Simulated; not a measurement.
# C4O8, r2SCAN: a self-consistent calculation at fixed positions

Program: an electronic-structure code (development build), plane waves with its own PAW datasets. The cell is strained, with displaced atoms. It was generated, and needn't be a real material.

## Input

Lengths are in Å, energies in eV and positions fractional. Keys for the starting density, mixing and convergence are left out.

```yaml
crystal:
  lattice:
    - [5.59691479, -0.04814891, -0.02138521]
    - [-0.04814891, 5.61100783, -0.02552055]
    - [-0.02138521, -0.02552055, 5.62505385]
  atoms:
    - { symbol: C, position: [0.00711102, 0.99458719, 0.00593606] }
    - { symbol: C, position: [0.50131831, 0.00174807, 0.47674468] }
    - { symbol: C, position: [0.50089963, 0.52284927, 0.99518835] }
    - { symbol: C, position: [0.99109846, 0.51267082, 0.5160615] }
    - { symbol: O, position: [0.10300224, 0.11870682, 0.10370352] }
    - { symbol: O, position: [0.38855205, 0.89749714, 0.60995772] }
    - { symbol: O, position: [0.60387628, 0.41178887, 0.87489589] }
    - { symbol: O, position: [0.88527811, 0.60106562, 0.3916491] }
    - { symbol: O, position: [0.89174054, 0.90408538, 0.8918964] }
    - { symbol: O, position: [0.60985971, 0.10738755, 0.39924287] }
    - { symbol: O, position: [0.3766317, 0.59784541, 0.10502045] }
    - { symbol: O, position: [0.09175896, 0.37442353, 0.61952845] }
kpoints:
  mp_grid: { grid: [3, 3, 3], shift: [0.5, 0.0, 0.0] }
magnetization:
  spin_polarized: false
scf:
  occupations: { method: fermi_dirac }
  lower_state_search: "off"
hamiltonian:
  pseudopotentials: { kind: paw }
  xc: r2scan
basis:
  ecutwfc: 500
```

## Result

- Free energy: -5541.3215 eV per cell, -461.7768 eV per atom (its zero depends on the PAW datasets)
- Energy extrapolated to zero smearing: -5541.3215 eV per cell
- Valence electrons: 64
- k-points at the start of the run: 14
- Spin: not polarised

Electrons near each atom are the smooth valence density's integral over a sphere (radii in Å: C 1.06, O 0.95). The spheres may overlap, only waves up to 11 Å⁻¹ are summed, and the values aren't ionic charges.

| Atom | Electrons |
|---|---|
| C 1 | 7.60 |
| C 2 | 7.39 |
| C 3 | 7.22 |
| C 4 | 6.85 |
| O 5 | 6.36 |
| O 6 | 6.11 |
| O 7 | 6.21 |
| O 8 | 6.28 |
| O 9 | 6.35 |
| O 10 | 6.50 |
| O 11 | 6.34 |
| O 12 | 6.11 |

Long-wave Fourier components of the smooth valence density, as its integral over the cell times exp(-iG·r), in electrons:

| h k l | d, Å | Re | Im |
|---|---|---|---|
| 0 0 1 | 5.625 | -0.04 | 1.17 |
| 0 1 0 | 5.610 | -0.17 | -0.39 |
| 1 0 0 | 5.596 | 0.68 | 0.24 |
| 1 -1 0 | 3.997 | 0.60 | 0.78 |
| 0 1 -1 | 3.990 | -0.91 | 1.21 |
| 1 0 -1 | 3.983 | 0.96 | -1.58 |
| 0 1 1 | 3.954 | -0.37 | 0.09 |
| 1 0 1 | 3.952 | 0.41 | -1.30 |
| 1 1 0 | 3.928 | 0.21 | -1.68 |
| 1 -1 1 | 3.260 | 26.9 | 2.57 |
| 1 -1 -1 | 3.256 | 26.5 | 1.32 |
| 1 1 -1 | 3.239 | 24.5 | 0.02 |
| 1 1 1 | 3.203 | 26.8 | 1.11 |
| 0 0 2 | 2.812 | 13.9 | 0.16 |

This state isn't known to be the ground state.
